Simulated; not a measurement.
# Pt4Sr2Cd8, PBE: a self-consistent calculation at fixed positions

Program: an electronic-structure code (development build), plane waves with its own PAW datasets. The cell is strained, with displaced atoms. It was generated, and needn't be a real material.

## Input

Lengths are in Å, energies in eV and positions fractional. Keys for the starting density, mixing and convergence are left out.

```yaml
crystal:
  lattice:
    - [8.333502, 0.094441, -0.295743]
    - [0.094441, 8.146688, 0.027677]
    - [-0.160951, 0.015062, 4.527458]
  atoms:
    - { symbol: Pt, position: [0.2858, 0.27261, 0.008068] }
    - { symbol: Pt, position: [0.210714, 0.77234, 0.487768] }
    - { symbol: Pt, position: [0.713333, 0.724362, 0.993478] }
    - { symbol: Pt, position: [0.781541, 0.22002, 0.484792] }
    - { symbol: Sr, position: [0.993161, 0.993694, 0.980576] }
    - { symbol: Sr, position: [0.498912, 0.49741, 0.529159] }
    - { symbol: Cd, position: [0.846185, 0.41157, 0.003203] }
    - { symbol: Cd, position: [0.102614, 0.350792, 0.487301] }
    - { symbol: Cd, position: [0.170093, 0.583045, 0.009519] }
    - { symbol: Cd, position: [0.910464, 0.665245, 0.506061] }
    - { symbol: Cd, position: [0.33601, 0.088144, 0.529718] }
    - { symbol: Cd, position: [0.609746, 0.166594, 0.989624] }
    - { symbol: Cd, position: [0.637344, 0.903509, 0.476169] }
    - { symbol: Cd, position: [0.408695, 0.855658, 0.994229] }
kpoints:
  mp_grid: { grid: [2, 3, 4], shift: [0.5, 0.5, 0.0] }
magnetization:
  spin_polarized: false
scf:
  occupations: { method: fermi_dirac }
  lower_state_search: "off"
hamiltonian:
  pseudopotentials: { kind: paw }
  xc: pbe
basis:
  ecutwfc: 420
```

## Result

- Free energy: -123222.2975 eV per cell, -8801.5927 eV per atom (its zero depends on the PAW datasets)
- Energy extrapolated to zero smearing: -123222.2215 eV per cell
- Valence electrons: 252
- k-points at the start of the run: 12
- Spin: not polarised

Electrons near each atom are the smooth valence density's integral over a sphere (radii in Å: Pt 1.40, Sr 1.40, Cd 1.40). The spheres may overlap, only waves up to 11 Å⁻¹ are summed, and the values aren't ionic charges.

| Atom | Electrons |
|---|---|
| Pt 1 | 16.99 |
| Pt 2 | 16.98 |
| Pt 3 | 16.99 |
| Pt 4 | 16.97 |
| Sr 5 | 8.01 |
| Sr 6 | 8.02 |
| Cd 7 | 18.84 |
| Cd 8 | 18.83 |
| Cd 9 | 18.88 |
| Cd 10 | 18.84 |
| Cd 11 | 18.88 |
| Cd 12 | 18.87 |
| Cd 13 | 18.85 |
| Cd 14 | 18.84 |

Long-wave Fourier components of the smooth valence density, as its integral over the cell times exp(-iG·r), in electrons:

| h k l | d, Å | Re | Im |
|---|---|---|---|
| 1 0 0 | 8.316 | -1.71 | -1.88 |
| 0 1 0 | 8.145 | -0.09 | 0.13 |
| 1 1 0 | 5.888 | -47.4 | 1.21 |
| 1 -1 0 | 5.752 | -47.8 | 1.38 |
| 0 0 1 | 4.519 | 0.59 | -0.30 |
| 2 0 0 | 4.158 | -40.4 | -3.01 |
| 1 0 -1 | 4.094 | -17.9 | 6.56 |
| 0 2 0 | 4.072 | -36.0 | 3.05 |
| 0 1 1 | 3.965 | -13.8 | -0.94 |
| 0 1 -1 | 3.938 | -15.0 | -5.29 |
| 1 0 1 | 3.857 | -15.0 | 0.04 |
| 2 1 0 | 3.739 | 7.07 | 8.02 |
| 1 2 0 | 3.692 | 2.37 | -8.72 |
| 2 -1 0 | 3.669 | -1.41 | -5.03 |

This state isn't known to be the ground state.
